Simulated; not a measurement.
# Ba3In2Br2O5, revPBE: a self-consistent calculation at fixed positions

Program: an electronic-structure code (development build), plane waves with its own PAW datasets. The cell is a known structure type with other elements put in, then strained and with its atoms displaced. It was generated, and needn't be a real material.

## Input

Lengths are in Å, energies in eV and positions fractional. Keys for the starting density, mixing and convergence are left out.

```yaml
crystal:
  lattice:
    - [0.046351, 4.440188, -0.034595]
    - [4.390304, 0.046351, -0.03361]
    - [2.317228, 2.345067, -12.67198]
  atoms:
    - { symbol: Ba, position: [0.51112, 0.499509, 0.994328] }
    - { symbol: Ba, position: [0.340123, 0.357826, 0.3246] }
    - { symbol: Ba, position: [0.679476, 0.671526, 0.667985] }
    - { symbol: In, position: [0.085981, 0.079126, 0.832836] }
    - { symbol: In, position: [0.93185, 0.933, 0.162968] }
    - { symbol: Br, position: [0.209483, 0.197486, 0.585065] }
    - { symbol: Br, position: [0.800024, 0.779516, 0.408981] }
    - { symbol: O, position: [0.600781, 0.10108, 0.8106] }
    - { symbol: O, position: [0.101956, 0.580969, 0.817715] }
    - { symbol: O, position: [0.401982, 0.897488, 0.182204] }
    - { symbol: O, position: [0.927829, 0.415682, 0.184525] }
    - { symbol: O, position: [0.978238, 0.990692, 0.994957] }
kpoints:
  mp_grid: { grid: [4, 4, 2], shift: [0.0, 0.5, 0.0] }
magnetization:
  spin_polarized: false
scf:
  occupations: { method: gaussian, width: 0.091 }
  lower_state_search: "off"
hamiltonian:
  pseudopotentials: { kind: paw }
  xc: revpbe
basis:
  ecutwfc: 420
```

## Result

- Free energy: -37507.7726 eV per cell, -3125.6477 eV per atom (its zero depends on the PAW datasets)
- Energy extrapolated to zero smearing: -37507.7726 eV per cell
- Valence electrons: 100
- k-points at the start of the run: 16
- Spin: not polarised

Electrons near each atom are the smooth valence density's integral over a sphere (radii in Å: Ba 1.40, In 1.40, Br 1.40, O 0.95). The spheres may overlap, only waves up to 11 Å⁻¹ are summed, and the values aren't ionic charges.

| Atom | Electrons |
|---|---|
| Ba 1 | 7.30 |
| Ba 2 | 7.39 |
| Ba 3 | 7.38 |
| In 4 | 11.54 |
| In 5 | 11.48 |
| Br 6 | 6.17 |
| Br 7 | 6.18 |
| O 8 | 5.59 |
| O 9 | 5.60 |
| O 10 | 5.59 |
| O 11 | 5.60 |
| O 12 | 5.65 |

Long-wave Fourier components of the smooth valence density, as its integral over the cell times exp(-iG·r), in electrons:

| h k l | d, Å | Re | Im |
|---|---|---|---|
| 0 0 1 | 12.636 | 17.3 | 0.34 |
| 0 0 2 | 6.318 | -16.4 | 0.19 |
| 1 0 1 | 4.384 | 11.8 | -0.40 |
| 1 0 0 | 4.361 | 14.1 | -0.34 |
| 0 1 1 | 4.336 | 13.7 | 0.73 |
| 0 1 0 | 4.313 | 12.2 | 0.33 |
| 0 0 3 | 4.212 | -16.5 | 0.69 |
| 1 0 2 | 3.953 | 3.24 | 1.13 |
| 0 1 2 | 3.917 | 4.17 | -0.96 |
| 1 0 -1 | 3.902 | 5.92 | 0.51 |
| 0 1 -1 | 3.868 | 4.08 | -1.19 |
| 1 0 3 | 3.361 | -10.1 | 3.02 |
| 0 1 3 | 3.339 | -10.5 | 0.47 |
| 1 0 -2 | 3.310 | -9.36 | 2.23 |

This state isn't known to be the ground state.
